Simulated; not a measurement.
# Cu2Al2Se4, r2SCAN: a self-consistent calculation at fixed positions

Program: an electronic-structure code (development build), plane waves with its own PAW datasets. The cell is a known structure type with other elements put in, then strained and with its atoms displaced. It was generated, and needn't be a real material.

## Input

Lengths are in Å, energies in eV and positions fractional. Keys for the starting density, mixing and convergence are left out.

```yaml
crystal:
  lattice:
    - [1.773652, 3.10541, -0.022419]
    - [-1.781237, 3.10979, -0.098848]
    - [0.301998, -0.276647, 13.559002]
  atoms:
    - { symbol: Cu, position: [0.341577, 0.331106, 0.2488] }
    - { symbol: Cu, position: [0.655616, 0.650929, 0.751605] }
    - { symbol: Al, position: [0.002677, 0.986573, 0.997667] }
    - { symbol: Al, position: [0.004502, 0.996191, 0.498918] }
    - { symbol: Se, position: [0.330088, 0.334549, 0.090117] }
    - { symbol: Se, position: [0.657263, 0.667552, 0.586952] }
    - { symbol: Se, position: [0.333748, 0.33543, 0.41705] }
    - { symbol: Se, position: [0.662937, 0.677262, 0.914369] }
kpoints:
  mp_grid: { grid: [6, 6, 2], shift: [0.0, 0.0, 0.5] }
magnetization:
  spin_polarized: false
scf:
  occupations: { method: fermi_dirac }
  lower_state_search: "off"
hamiltonian:
  pseudopotentials: { kind: paw }
  xc: r2scan
basis:
  ecutwfc: 500
```

## Result

- Free energy: -36258.2405 eV per cell, -4532.2801 eV per atom (its zero depends on the PAW datasets)
- Energy extrapolated to zero smearing: -36258.2405 eV per cell
- Valence electrons: 108
- k-points at the start of the run: 36
- Spin: not polarised

Electrons near each atom are the smooth valence density's integral over a sphere (radii in Å: Cu 1.40, Al 1.40, Se 1.40). The spheres may overlap, only waves up to 11 Å⁻¹ are summed, and the values aren't ionic charges.

| Atom | Electrons |
|---|---|
| Cu 1 | 18.64 |
| Cu 2 | 18.61 |
| Al 3 | 2.76 |
| Al 4 | 2.85 |
| Se 5 | 15.57 |
| Se 6 | 15.54 |
| Se 7 | 15.56 |
| Se 8 | 15.60 |

Long-wave Fourier components of the smooth valence density, as the integral over the cell of the density times exp(-iG·r), in electrons:

| h k l | d, Å | Re | Im |
|---|---|---|---|
| 0 0 1 | 13.541 | 0.03 | -0.02 |
| 0 0 2 | 6.771 | -4.12 | -0.58 |
| 0 0 3 | 4.514 | -2.36 | 0.09 |
| 0 0 4 | 3.385 | 5.53 | 1.31 |
| 1 1 0 | 3.106 | -33.1 | -0.78 |
| 0 1 0 | 3.085 | -36.5 | -0.33 |
| 1 0 0 | 3.082 | -38.0 | -0.74 |
| 1 1 -1 | 3.054 | -47.7 | -1.76 |
| 0 1 -1 | 3.046 | 45.2 | 1.47 |
| 1 0 1 | 3.017 | -43.5 | -0.32 |
| 1 1 1 | 3.001 | 45.2 | 1.84 |
| 1 0 -1 | 2.994 | 44.1 | 1.07 |
| 0 1 1 | 2.971 | -43.6 | -0.34 |
| 0 1 -2 | 2.871 | 7.44 | 0.51 |

This state isn't known to be the ground state.
